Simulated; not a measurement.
# Cl4Se4Nb2, PBE: a self-consistent calculation at fixed positions

Program: an electronic-structure code (development build), plane waves with its own PAW datasets. The cell is strained, with displaced atoms. It was generated, and needn't be a real material.

## Input

Lengths are in Å, energies in eV and positions fractional. Keys for the starting density, mixing and convergence are left out.

```yaml
crystal:
  lattice:
    - [6.64886, -0.165894, -0.178347]
    - [-3.469282, 5.613563, 0.133667]
    - [-2.997767, 1.849046, 6.723812]
  atoms:
    - { symbol: Cl, position: [0.579851, 0.347451, 0.236013] }
    - { symbol: Cl, position: [0.449881, 0.653873, 0.789414] }
    - { symbol: Se, position: [0.893707, 0.070847, 0.663592] }
    - { symbol: Se, position: [0.082577, 0.910497, 0.31335] }
    - { symbol: Cl, position: [0.145802, 0.486019, 0.235374] }
    - { symbol: Cl, position: [0.856456, 0.510704, 0.769387] }
    - { symbol: Se, position: [0.257582, 0.056575, 0.865229] }
    - { symbol: Se, position: [0.695912, 0.936905, 0.117783] }
    - { symbol: Nb, position: [0.143973, 0.268841, 0.984736] }
    - { symbol: Nb, position: [0.869514, 0.711897, 0.029496] }
kpoints:
  mp_grid: { grid: [4, 4, 3], shift: [0.5, 0.5, 0.0] }
magnetization:
  spin_polarized: false
scf:
  occupations: { method: fermi_dirac }
hamiltonian:
  pseudopotentials: { kind: paw }
  xc: pbe
basis:
  ecutwfc: 420
```

## Result

- Free energy: -35307.0490 eV per cell, -3530.7049 eV per atom (its zero depends on the PAW datasets)
- Energy extrapolated to zero smearing: -35307.0409 eV per cell
- Valence electrons: 118
- k-points at the start of the run: 24
- Spin: not polarised

Electrons near each atom are the smooth valence density's integral over a sphere (radii in Å: Cl 1.28, Se 1.40, Nb 1.40). The spheres may overlap, only waves up to 11 Å⁻¹ are summed, and the values aren't ionic charges.

| Atom | Electrons |
|---|---|
| Cl 1 | 6.26 |
| Cl 2 | 6.29 |
| Se 3 | 15.03 |
| Se 4 | 15.11 |
| Cl 5 | 6.21 |
| Cl 6 | 6.19 |
| Se 7 | 15.19 |
| Se 8 | 14.94 |
| Nb 9 | 11.27 |
| Nb 10 | 11.34 |

Long-wave Fourier components of the smooth valence density, as its integral over the cell times exp(-iG·r), in electrons:

| h k l | d, Å | Re | Im |
|---|---|---|---|
| 0 0 1 | 6.628 | 32.4 | -1.01 |
| 1 -1 -1 | 5.549 | 16.7 | -3.03 |
| 1 0 0 | 5.394 | 27.8 | 1.33 |
| 0 1 0 | 5.329 | 28.8 | 1.67 |
| 1 -1 0 | 5.089 | 26.2 | -0.56 |
| 0 1 1 | 4.822 | 13.4 | 2.73 |
| 1 0 -1 | 4.811 | -5.26 | -1.87 |
| 1 0 1 | 3.752 | 0.58 | -1.68 |
| 1 -1 -2 | 3.730 | -29.8 | 2.57 |
| 0 1 -1 | 3.702 | -9.39 | -0.07 |
| 1 -1 1 | 3.328 | 2.48 | 1.26 |
| 2 -1 -1 | 3.321 | 6.12 | -3.80 |
| 0 0 2 | 3.314 | -14.8 | -1.85 |
| 1 -2 -1 | 3.294 | 6.39 | -1.32 |

This state isn't known to be the ground state.
